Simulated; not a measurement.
# Pb, ωPBEh: a self-consistent calculation at fixed positions

Program: an electronic-structure code (development build), plane waves with its own PAW datasets. The cell is a known structure type with other elements put in, at an estimated volume. It was generated, and needn't be a real material.

## Input

Lengths are in Å, energies in eV and positions fractional. Keys for the starting density, mixing and convergence are left out.

```yaml
crystal:
  lattice:
    - [0.0, 2.540285, 2.540285]
    - [2.540285, 0.0, 2.540285]
    - [2.540285, 2.540285, 0.0]
  atoms:
    - { symbol: Pb, position: [0.0, 0.0, 0.0] }
kpoints:
  mp_grid: { grid: [4, 4, 4], shift: [0, 0, 0] }
magnetization:
  spin_polarized: false
scf:
  occupations: { method: fermi_dirac }
hamiltonian:
  pseudopotentials: { kind: paw }
  xc: wpbeh
basis:
  ecutwfc: 420
```

## Result

The hybrid ran on the mesh above. Its free energy and density were then corrected to a 6×6×6 mesh, by adding the change that a PBE run showed between the two meshes.

- Free energy: -11897.7265 eV per cell, -11897.7265 eV per atom (its zero depends on the PAW datasets)
- Valence electrons: 14
- k-points at the start of the run: 8
- Spin: not polarised

Electrons near each atom are the smooth valence density's integral over a sphere (radii in Å: Pb 1.40). The spheres may overlap, only waves up to 11 Å⁻¹ are summed, and the values aren't ionic charges.

| Atom | Electrons |
|---|---|
| Pb 1 | 11.91 |

Long-wave Fourier components of the smooth valence density, as its integral over the cell times exp(-iG·r), in electrons:

| h k l | d, Å | Re | Im |
|---|---|---|---|
| 0 0 1 | 2.933 | 7.27 | 0.00 |
| 0 1 0 | 2.933 | 7.27 | 0.00 |
| 1 0 0 | 2.933 | 7.27 | 0.00 |
| 1 1 1 | 2.933 | 7.27 | 0.00 |
| 0 1 1 | 2.540 | 6.13 | 0.00 |
| 1 0 1 | 2.540 | 6.13 | 0.00 |
| 1 1 0 | 2.540 | 6.13 | 0.00 |
| 1 2 1 | 1.796 | 3.50 | 0.00 |
| 2 1 1 | 1.796 | 3.50 | 0.00 |
| 0 1 -1 | 1.796 | 3.50 | 0.00 |
| 1 0 -1 | 1.796 | 3.50 | 0.00 |
| 1 1 2 | 1.796 | 3.50 | 0.00 |
| 1 -1 0 | 1.796 | 3.50 | 0.00 |
| 0 1 2 | 1.532 | 2.40 | 0.00 |

This state isn't known to be the ground state.
